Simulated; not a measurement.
# NSnCa3, a composed functional: a self-consistent calculation at fixed positions

Program: an electronic-structure code (development build), plane waves with its own PAW datasets. The cell matches entry 1527235 of the Crystallography Open Database, at 1.025 times its volume per atom.

## Input

Lengths are in Å, energies in eV and positions fractional. Keys for the starting density, mixing and convergence are left out.

```yaml
crystal:
  lattice:
    - [4.987051, 0.0, 0.0]
    - [0.0, 4.987051, 0.0]
    - [0.0, 0.0, 4.987051]
  atoms:
    - { symbol: "N", position: [0.0, 0.0, 0.0] }
    - { symbol: Sn, position: [0.5, 0.5, 0.5] }
    - { symbol: Ca, position: [0.0, 0.5, 0.5] }
    - { symbol: Ca, position: [0.5, 0.0, 0.5] }
    - { symbol: Ca, position: [0.5, 0.5, 0.0] }
kpoints:
  mp_grid: { grid: [4, 4, 4], shift: [0.0, 0.0, 0.0] }
magnetization:
  spin_polarized: false
scf:
  occupations: { method: tetrahedron }
  lower_state_search: "off"
hamiltonian:
  pseudopotentials: { kind: paw }
  xc: { exchange: slater, correlation: pbe }
basis:
  ecutwfc: 420
```

## Result

- Free energy: -11437.2026 eV per cell, -2287.4405 eV per atom (its zero depends on the PAW datasets)
- Valence electrons: 49
- k-points at the start of the run: 10
- Spin: not polarised

Electrons near each atom are the smooth valence density's integral over a sphere (radii in Å: N 1.02, Sn 1.40, Ca 1.40). The spheres may overlap, only waves up to 11 Å⁻¹ are summed, and the values aren't ionic charges.

| Atom | Electrons |
|---|---|
| N 1 | 4.17 |
| Sn 2 | 13.17 |
| Ca 3 | 8.77 |
| Ca 4 | 8.77 |
| Ca 5 | 8.77 |

Long-wave Fourier components of the smooth valence density, as its integral over the cell times exp(-iG·r), in electrons:

| h k l | d, Å | Re | Im |
|---|---|---|---|
| 0 0 1 | 4.987 | -14.6 | 0.00 |
| 0 1 0 | 4.987 | -14.6 | 0.00 |
| 1 0 0 | 4.987 | -14.6 | 0.00 |
| 0 1 1 | 3.526 | 6.96 | 0.00 |
| 0 1 -1 | 3.526 | 6.96 | 0.00 |
| 1 0 1 | 3.526 | 6.96 | 0.00 |
| 1 0 -1 | 3.526 | 6.96 | 0.00 |
| 1 1 0 | 3.526 | 6.96 | 0.00 |
| 1 -1 0 | 3.526 | 6.96 | 0.00 |
| 1 1 1 | 2.879 | 11.5 | 0.00 |
| 1 1 -1 | 2.879 | 11.5 | 0.00 |
| 1 -1 1 | 2.879 | 11.5 | 0.00 |
| 1 -1 -1 | 2.879 | 11.5 | 0.00 |
| 0 0 2 | 2.494 | 23.5 | 0.00 |

This state isn't known to be the ground state.
